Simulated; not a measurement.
# O6Au4, RPBE: a self-consistent calculation at fixed positions

Program: an electronic-structure code (development build), plane waves with its own PAW datasets. The cell is strained, with displaced atoms. It was generated, and needn't be a real material. It carries a charge of -1 e.

## Input

Lengths are in Å, energies in eV and positions fractional. Keys for the starting density, mixing and convergence are left out.

```yaml
crystal:
  lattice:
    - [-0.109214, 0.02731, 3.932284]
    - [-0.198107, -5.203044, 1.928714]
    - [6.20099, 0.161314, -2.148644]
  atoms:
    - { symbol: O, position: [0.791131, 0.006258, 0.988992] }
    - { symbol: O, position: [0.547834, 0.488809, 0.496779] }
    - { symbol: O, position: [0.942774, 0.529437, 0.158779] }
    - { symbol: O, position: [0.280045, 0.442345, 0.824183] }
    - { symbol: O, position: [0.521442, 0.025169, 0.324052] }
    - { symbol: O, position: [0.172277, 0.982414, 0.640253] }
    - { symbol: Au, position: [0.543834, 0.733979, 0.888286] }
    - { symbol: Au, position: [0.391061, 0.274969, 0.085921] }
    - { symbol: Au, position: [0.391002, 0.253816, 0.603672] }
    - { symbol: Au, position: [0.081505, 0.765188, 0.394068] }
kpoints:
  mp_grid: { grid: [5, 4, 3], shift: [0.5, 0.0, 0.5] }
magnetization:
  spin_polarized: false
scf:
  occupations: { method: fermi_dirac }
  lower_state_search: "off"
hamiltonian:
  pseudopotentials: { kind: paw }
  xc: rpbe
total_charge: -1
basis:
  ecutwfc: 420
```

## Result

- Free energy: -56038.1757 eV per cell, -5603.8176 eV per atom (its zero depends on the PAW datasets)
- Energy extrapolated to zero smearing: -56038.1114 eV per cell
- Valence electrons: 113
- k-points at the start of the run: 31
- Spin: not polarised

Electrons near each atom are the smooth valence density's integral over a sphere (radii in Å: O 0.95, Au 1.40). The spheres may overlap, only waves up to 11 Å⁻¹ are summed, and the values aren't ionic charges.

| Atom | Electrons |
|---|---|
| O 1 | 5.68 |
| O 2 | 5.73 |
| O 3 | 5.78 |
| O 4 | 5.96 |
| O 5 | 5.63 |
| O 6 | 5.79 |
| Au 7 | 18.18 |
| Au 8 | 18.39 |
| Au 9 | 18.76 |
| Au 10 | 18.70 |

Long-wave Fourier components of the smooth valence density, as the integral over the cell of the density times exp(-iG·r), in electrons:

| h k l | d, Å | Re | Im |
|---|---|---|---|
| 0 0 1 | 6.132 | 0.18 | 1.87 |
| 0 1 0 | 5.210 | -2.52 | -1.70 |
| 0 1 -1 | 4.086 | -6.04 | -0.16 |
| 0 1 1 | 3.864 | -1.55 | -2.13 |
| 1 1 -1 | 3.575 | -26.5 | -9.50 |
| 1 0 -1 | 3.572 | -14.4 | 26.3 |
| 1 0 0 | 3.505 | -23.6 | -19.7 |
| 1 1 0 | 3.434 | -10.5 | 23.7 |
| 0 0 2 | 3.066 | 14.3 | 0.86 |
| 1 1 -2 | 2.830 | -3.62 | -5.59 |
| 1 0 -2 | 2.789 | 2.82 | -3.36 |
| 0 1 -2 | 2.710 | 37.1 | -4.95 |
| 1 0 1 | 2.695 | -4.93 | -2.03 |
| 1 1 1 | 2.630 | 0.28 | -3.61 |

This state isn't known to be the ground state.
